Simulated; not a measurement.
# Mg2I4O8, PBE: a self-consistent calculation at fixed positions

Program: an electronic-structure code (development build), plane waves with its own PAW datasets. The cell is a slab in vacuum. It was generated, and needn't be a real material.

## Input

Lengths are in Å, energies in eV and positions fractional. Keys for the starting density, mixing and convergence are left out.

```yaml
crystal:
  lattice:
    - [7.083378, 0.0, 0.0]
    - [3.473453, 6.177671, 0.0]
    - [0.0, 0.0, 14.546103]
  atoms:
    - { symbol: Mg, position: [0.312389, 0.296346, 0.205599] }
    - { symbol: Mg, position: [0.966904, 0.962147, 0.107417] }
    - { symbol: I, position: [0.813331, 0.783616, 0.348049] }
    - { symbol: I, position: [0.648991, 0.630695, 0.155631] }
    - { symbol: I, position: [0.814683, 0.276121, 0.351041] }
    - { symbol: I, position: [0.317455, 0.791659, 0.353595] }
    - { symbol: O, position: [0.489673, 0.483052, 0.259771] }
    - { symbol: O, position: [0.977241, 0.954708, 0.267] }
    - { symbol: O, position: [0.494568, 0.923399, 0.262675] }
    - { symbol: O, position: [0.33726, 0.782791, 0.051232] }
    - { symbol: O, position: [0.29584, 0.305383, 0.037873] }
    - { symbol: O, position: [0.781669, 0.788133, 0.048469] }
    - { symbol: O, position: [0.941109, 0.467397, 0.256947] }
    - { symbol: O, position: [0.780133, 0.336517, 0.052133] }
kpoints:
  mp_grid: { grid: [3, 3, 1], shift: [0.0, 0.5, 0.0] }
magnetization:
  spin_polarized: false
scf:
  occupations: { method: fermi_dirac }
  lower_state_search: "off"
hamiltonian:
  pseudopotentials: { kind: paw }
  xc: pbe
basis:
  ecutwfc: 420
```

## Result

- Free energy: -38412.6746 eV per cell, -2743.7625 eV per atom (its zero depends on the PAW datasets)
- Energy extrapolated to zero smearing: -38412.3748 eV per cell
- Valence electrons: 136
- k-points at the start of the run: 5
- Spin: not polarised

Electrons near each atom are the smooth valence density's integral over a sphere (radii in Å: Mg 1.40, I 1.40, O 0.95). The spheres may overlap, only waves up to 11 Å⁻¹ are summed, and the values aren't ionic charges.

| Atom | Electrons |
|---|---|
| Mg 1 | 8.56 |
| Mg 2 | 8.59 |
| I 3 | 14.86 |
| I 4 | 14.63 |
| I 5 | 14.84 |
| I 6 | 14.85 |
| O 7 | 5.47 |
| O 8 | 5.46 |
| O 9 | 5.48 |
| O 10 | 5.27 |
| O 11 | 5.16 |
| O 12 | 5.30 |
| O 13 | 5.48 |
| O 14 | 5.29 |

Long-wave Fourier components of the smooth valence density, as its integral over the cell times exp(-iG·r), in electrons:

| h k l | d, Å | Re | Im |
|---|---|---|---|
| 0 0 1 | 14.546 | 11.4 | -99.4 |
| 0 0 2 | 7.273 | -28.3 | 6.61 |
| 0 1 0 | 6.178 | -2.58 | 21.5 |
| 1 0 0 | 6.174 | -0.81 | 22.0 |
| 1 1 0 | 6.116 | 9.65 | -18.1 |
| 0 1 1 | 5.686 | 11.0 | 0.42 |
| 0 1 -1 | 5.686 | -20.7 | -5.48 |
| 1 0 1 | 5.684 | 12.3 | 0.02 |
| 1 0 -1 | 5.684 | -21.1 | -2.87 |
| 1 1 1 | 5.638 | -20.1 | -6.00 |
| 1 1 -1 | 5.638 | 7.97 | 6.57 |
| 0 0 3 | 4.849 | 33.6 | -13.5 |
| 0 1 2 | 4.708 | -0.28 | 5.17 |
| 0 1 -2 | 4.708 | 9.70 | -9.73 |

This state isn't known to be the ground state.
